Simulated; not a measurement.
# Ni2B2Hf2Li2F6, PBEsol: a self-consistent calculation at fixed positions

Program: an electronic-structure code (development build), plane waves with its own PAW datasets. The cell is a stack of two films. It was generated, and needn't be a real material.

## Input

Lengths are in Å, energies in eV and positions fractional. Keys for the starting density, mixing and convergence are left out.

```yaml
crystal:
  lattice:
    - [4.784377, -0.000527, 0.089378]
    - [2.392656, -4.452067, 0.07158]
    - [0.145759, -0.049345, 8.209605]
  atoms:
    - { symbol: Ni, position: [0.889887, 0.183712, 0.089913] }
    - { symbol: Ni, position: [0.371124, 0.185479, 0.068438] }
    - { symbol: B, position: [0.763172, 0.928095, 0.211579] }
    - { symbol: B, position: [0.017498, 0.422501, 0.228334] }
    - { symbol: Hf, position: [0.418356, 0.653984, 0.237106] }
    - { symbol: Hf, position: [0.490338, 0.840016, 0.588791] }
    - { symbol: Li, position: [0.811994, 0.202937, 0.863177] }
    - { symbol: Li, position: [0.155458, 0.513526, 0.860982] }
    - { symbol: F, position: [0.811167, 0.849375, 0.692514] }
    - { symbol: F, position: [0.481698, 0.535902, 0.70063] }
    - { symbol: F, position: [0.139392, 0.179171, 0.725233] }
    - { symbol: F, position: [0.845655, 0.515364, 0.421297] }
    - { symbol: F, position: [0.478621, 0.184028, 0.441855] }
    - { symbol: F, position: [0.147988, 0.856724, 0.42271] }
kpoints:
  mp_grid: { grid: [4, 4, 3], shift: [0.0, 0.5, 0.5] }
magnetization:
  spin_polarized: false
scf:
  occupations: { method: gaussian, width: 0.2735 }
  lower_state_search: "off"
hamiltonian:
  pseudopotentials: { kind: paw }
  xc: pbesol
basis:
  ecutwfc: 420
```

## Result

- Free energy: -48324.2551 eV per cell, -3451.7325 eV per atom (its zero depends on the PAW datasets)
- Energy extrapolated to zero smearing: -48324.1584 eV per cell
- Valence electrons: 142
- k-points at the start of the run: 24
- Spin: not polarised

Electrons near each atom are the smooth valence density's integral over a sphere (radii in Å: Ni 1.38, B 1.15, Hf 1.40, Li 1.40, F 0.96). The spheres may overlap, only waves up to 11 Å⁻¹ are summed, and the values aren't ionic charges.

| Atom | Electrons |
|---|---|
| Ni 1 | 18.24 |
| Ni 2 | 17.93 |
| B 3 | 2.62 |
| B 4 | 2.77 |
| Hf 5 | 24.09 |
| Hf 6 | 25.06 |
| Li 7 | 3.80 |
| Li 8 | 2.93 |
| F 9 | 6.84 |
| F 10 | 6.86 |
| F 11 | 6.73 |
| F 12 | 6.72 |
| F 13 | 6.69 |
| F 14 | 6.79 |

Long-wave Fourier components of the smooth valence density, as its integral over the cell times exp(-iG·r), in electrons:

| h k l | d, Å | Re | Im |
|---|---|---|---|
| 0 0 1 | 8.205 | -7.35 | -18.4 |
| 0 1 0 | 4.452 | 10.8 | 4.66 |
| 1 0 0 | 4.213 | -31.9 | -11.2 |
| 1 1 0 | 4.213 | 5.75 | -26.4 |
| 0 0 2 | 4.103 | -2.72 | -39.8 |
| 0 1 1 | 3.933 | -4.69 | -28.6 |
| 0 1 -1 | 3.893 | 3.85 | -49.6 |
| 1 1 1 | 3.806 | 8.87 | -7.70 |
| 1 0 1 | 3.789 | 9.79 | 2.21 |
| 1 0 -1 | 3.708 | 23.9 | -4.91 |
| 1 1 -1 | 3.691 | 9.33 | 33.1 |
| 0 1 2 | 3.035 | 18.2 | -38.9 |
| 0 1 -2 | 2.999 | 22.3 | -4.39 |
| 1 1 2 | 2.996 | -37.7 | 7.77 |

This state isn't known to be the ground state.
